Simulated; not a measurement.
# Pb2O6Rb4, LDA: a self-consistent calculation at fixed positions

Program: an electronic-structure code (development build), plane waves with its own PAW datasets. The cell is strained, with displaced atoms. It was generated, and needn't be a real material.

## Input

Lengths are in Å, energies in eV and positions fractional. Keys for the starting density, mixing and convergence are left out.

```yaml
crystal:
  lattice:
    - [5.714041, 3.668835, 0.138884]
    - [5.659471, -3.589916, -0.040503]
    - [-0.054564, -0.143887, -6.229128]
  atoms:
    - { symbol: Pb, position: [0.08152, 0.925396, 0.73271] }
    - { symbol: Pb, position: [0.903853, 0.070699, 0.299474] }
    - { symbol: O, position: [0.136496, 0.107293, 0.986919] }
    - { symbol: O, position: [0.853157, 0.90626, 0.540816] }
    - { symbol: O, position: [0.892726, 0.898346, 0.030237] }
    - { symbol: O, position: [0.13646, 0.119373, 0.558847] }
    - { symbol: O, position: [0.38749, 0.582194, 0.800862] }
    - { symbol: O, position: [0.578074, 0.412657, 0.312174] }
    - { symbol: Rb, position: [0.49761, 0.210344, 0.763572] }
    - { symbol: Rb, position: [0.499126, 0.816789, 0.259327] }
    - { symbol: Rb, position: [0.781383, 0.544246, 0.697216] }
    - { symbol: Rb, position: [0.181189, 0.485799, 0.273685] }
kpoints:
  mp_grid: { grid: [3, 3, 3], shift: [0.5, 0.0, 0.0] }
magnetization:
  spin_polarized: false
scf:
  occupations: { method: fermi_dirac }
  lower_state_search: "off"
hamiltonian:
  pseudopotentials: { kind: paw }
  xc: lda
basis:
  ecutwfc: 420
```

## Result

- Free energy: -39213.9984 eV per cell, -3267.8332 eV per atom (its zero depends on the PAW datasets)
- Energy extrapolated to zero smearing: -39213.9630 eV per cell
- Valence electrons: 100
- k-points at the start of the run: 14
- Spin: not polarised

Electrons near each atom are the smooth valence density's integral over a sphere (radii in Å: Pb 1.40, O 0.95, Rb 1.40). The spheres may overlap, only waves up to 11 Å⁻¹ are summed, and the values aren't ionic charges.

| Atom | Electrons |
|---|---|
| Pb 1 | 12.67 |
| Pb 2 | 12.24 |
| O 3 | 5.48 |
| O 4 | 5.73 |
| O 5 | 5.55 |
| O 6 | 5.68 |
| O 7 | 5.45 |
| O 8 | 5.43 |
| Rb 9 | 7.54 |
| Rb 10 | 7.48 |
| Rb 11 | 7.47 |
| Rb 12 | 7.47 |

Long-wave Fourier components of the smooth valence density, as its integral over the cell times exp(-iG·r), in electrons:

| h k l | d, Å | Re | Im |
|---|---|---|---|
| 0 0 1 | 6.223 | -7.77 | 3.25 |
| 1 0 0 | 6.153 | 15.5 | -0.35 |
| 0 1 0 | 6.077 | 19.4 | 0.03 |
| 1 1 0 | 5.686 | 24.3 | 2.70 |
| 1 0 -1 | 4.488 | -9.06 | -7.12 |
| 0 1 1 | 4.416 | -3.26 | 3.48 |
| 0 1 -1 | 4.282 | 2.99 | 0.23 |
| 1 0 1 | 4.271 | 3.99 | -4.03 |
| 1 1 -1 | 4.233 | -3.72 | -0.38 |
| 1 1 1 | 4.163 | 0.45 | 2.53 |
| 1 -1 0 | 3.626 | 28.6 | 0.46 |
| 2 1 0 | 3.378 | 2.23 | 1.52 |
| 1 2 0 | 3.340 | 9.36 | -0.39 |
| 1 -1 -1 | 3.200 | -23.2 | -4.69 |

This state isn't known to be the ground state.
